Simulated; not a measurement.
# O6Pb2TeMg, PBE: a self-consistent calculation at fixed positions

Program: an electronic-structure code (development build), plane waves with its own PAW datasets. The cell is strained, with displaced atoms. It was generated, and needn't be a real material.

## Input

Lengths are in Å, energies in eV and positions fractional. Keys for the starting density, mixing and convergence are left out.

```yaml
crystal:
  lattice:
    - [-0.004115, 4.0063, 3.984429]
    - [3.952427, 0.002394, 3.97792]
    - [3.970394, 4.017757, -0.015572]
  atoms:
    - { symbol: O, position: [0.73979, 0.260884, 0.268841] }
    - { symbol: O, position: [0.27156, 0.735328, 0.252789] }
    - { symbol: O, position: [0.261063, 0.734492, 0.74423] }
    - { symbol: O, position: [0.74046, 0.251895, 0.743507] }
    - { symbol: O, position: [0.260642, 0.26083, 0.736739] }
    - { symbol: O, position: [0.747521, 0.733984, 0.266591] }
    - { symbol: Pb, position: [0.257162, 0.246735, 0.248462] }
    - { symbol: Pb, position: [0.760027, 0.748562, 0.753769] }
    - { symbol: Te, position: [0.489754, 0.500768, 0.501921] }
    - { symbol: Mg, position: [0.013805, 0.99405, 1.5e-05] }
kpoints:
  mp_grid: { grid: [4, 4, 4], shift: [0.0, 0.0, 0.5] }
magnetization:
  spin_polarized: false
scf:
  occupations: { method: gaussian, width: 0.1283 }
  lower_state_search: "off"
hamiltonian:
  pseudopotentials: { kind: paw }
  xc: pbe
basis:
  ecutwfc: 420
```

## Result

- Free energy: -36120.1750 eV per cell, -3612.0175 eV per atom (its zero depends on the PAW datasets)
- Energy extrapolated to zero smearing: -36120.1750 eV per cell
- Valence electrons: 90
- k-points at the start of the run: 32
- Spin: not polarised

Electrons near each atom are the smooth valence density's integral over a sphere (radii in Å: O 0.95, Pb 1.40, Te 1.40, Mg 1.40). The spheres may overlap, only waves up to 11 Å⁻¹ are summed, and the values aren't ionic charges.

| Atom | Electrons |
|---|---|
| O 1 | 5.77 |
| O 2 | 5.78 |
| O 3 | 5.77 |
| O 4 | 5.70 |
| O 5 | 5.78 |
| O 6 | 5.71 |
| Pb 7 | 11.76 |
| Pb 8 | 11.77 |
| Te 9 | 15.60 |
| Mg 10 | 9.57 |

Long-wave Fourier components of the smooth valence density, as its integral over the cell times exp(-iG·r), in electrons:

| h k l | d, Å | Re | Im |
|---|---|---|---|
| 0 0 1 | 4.622 | -5.59 | 0.18 |
| 1 0 0 | 4.604 | -5.80 | -1.37 |
| 1 1 1 | 4.598 | -6.54 | -0.88 |
| 0 1 0 | 4.594 | -6.00 | 0.30 |
| 1 0 1 | 4.011 | 10.6 | 0.49 |
| 1 1 0 | 3.989 | 10.6 | 1.25 |
| 0 1 1 | 3.963 | 10.7 | 0.83 |
| 0 1 -1 | 2.832 | 21.0 | 0.64 |
| 2 1 1 | 2.825 | 20.8 | -1.03 |
| 1 1 2 | 2.824 | 20.9 | -0.65 |
| 1 0 -1 | 2.819 | 20.8 | -1.22 |
| 1 -1 0 | 2.814 | 20.8 | -0.77 |
| 1 2 1 | 2.804 | 20.8 | 0.49 |
| 1 0 2 | 2.420 | -2.21 | -0.70 |

This state isn't known to be the ground state.
